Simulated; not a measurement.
# TeSi3Ho2, r2SCAN: a self-consistent calculation at fixed positions

Program: an electronic-structure code (development build), plane waves with its own PAW datasets. The cell is a crystal's, with a point defect. It was generated, and needn't be a real material.

## Input

Lengths are in Å, energies in eV and positions fractional. Keys for the starting density, mixing and convergence are left out.

```yaml
crystal:
  lattice:
    - [2.046108, 3.392708, -4.285081]
    - [-2.087545, 3.415082, -0.001247]
    - [2.089769, 3.414817, 4.323155]
  atoms:
    - { symbol: Te, position: [0.41315, 0.323203, 0.919367] }
    - { symbol: Si, position: [0.912322, 0.317504, 0.416099] }
    - { symbol: Si, position: [0.0738, 0.660031, 0.581201] }
    - { symbol: Si, position: [0.565755, 0.654914, 0.065241] }
    - { symbol: Ho, position: [0.999028, 0.021845, 0.020007] }
    - { symbol: Ho, position: [0.504259, 0.001123, 0.493333] }
kpoints:
  mp_grid: { grid: [4, 5, 4], shift: [0.0, 0.5, 0.5] }
magnetization:
  spin_polarized: false
scf:
  occupations: { method: fermi_dirac }
  lower_state_search: standard
hamiltonian:
  pseudopotentials: { kind: paw }
  xc: r2scan
basis:
  ecutwfc: 500
```

## Result

- Free energy: -31567.8907 eV per cell, -5261.3151 eV per atom (its zero depends on the PAW datasets)
- Energy extrapolated to zero smearing: -31567.5460 eV per cell
- Valence electrons: 70
- k-points at the start of the run: 40
- Spin: not polarised

Electrons near each atom are the smooth valence density's integral over a sphere (radii in Å: Te 1.40, Si 1.40, Ho 1.40). The spheres may overlap, only waves up to 11 Å⁻¹ are summed, and the values aren't ionic charges.

| Atom | Electrons |
|---|---|
| Te 1 | 14.73 |
| Si 2 | 3.58 |
| Si 3 | 3.71 |
| Si 4 | 4.05 |
| Ho 5 | 18.98 |
| Ho 6 | 18.96 |

Long-wave Fourier components of the smooth valence density, as its integral over the cell times exp(-iG·r), in electrons:

| h k l | d, Å | Re | Im |
|---|---|---|---|
| 0 0 1 | 5.498 | 9.18 | 2.25 |
| 1 0 0 | 5.438 | -8.98 | -4.93 |
| 1 0 -1 | 4.304 | 14.3 | 0.42 |
| 1 1 0 | 3.626 | -0.67 | 7.58 |
| 0 1 1 | 3.625 | -0.44 | -13.6 |
| 0 1 0 | 3.557 | 22.8 | -10.5 |
| 1 0 1 | 3.539 | 21.8 | -9.68 |
| 1 1 1 | 3.409 | 21.2 | 3.19 |
| 1 1 -1 | 2.750 | 30.2 | 6.26 |
| 0 0 2 | 2.749 | 31.0 | 4.69 |
| 1 -1 -1 | 2.734 | 30.1 | -4.34 |
| 2 0 0 | 2.719 | 30.5 | 6.60 |
| 0 1 2 | 2.679 | 29.3 | -10.2 |
| 1 0 -2 | 2.670 | -7.35 | 8.10 |

This state isn't known to be the ground state.
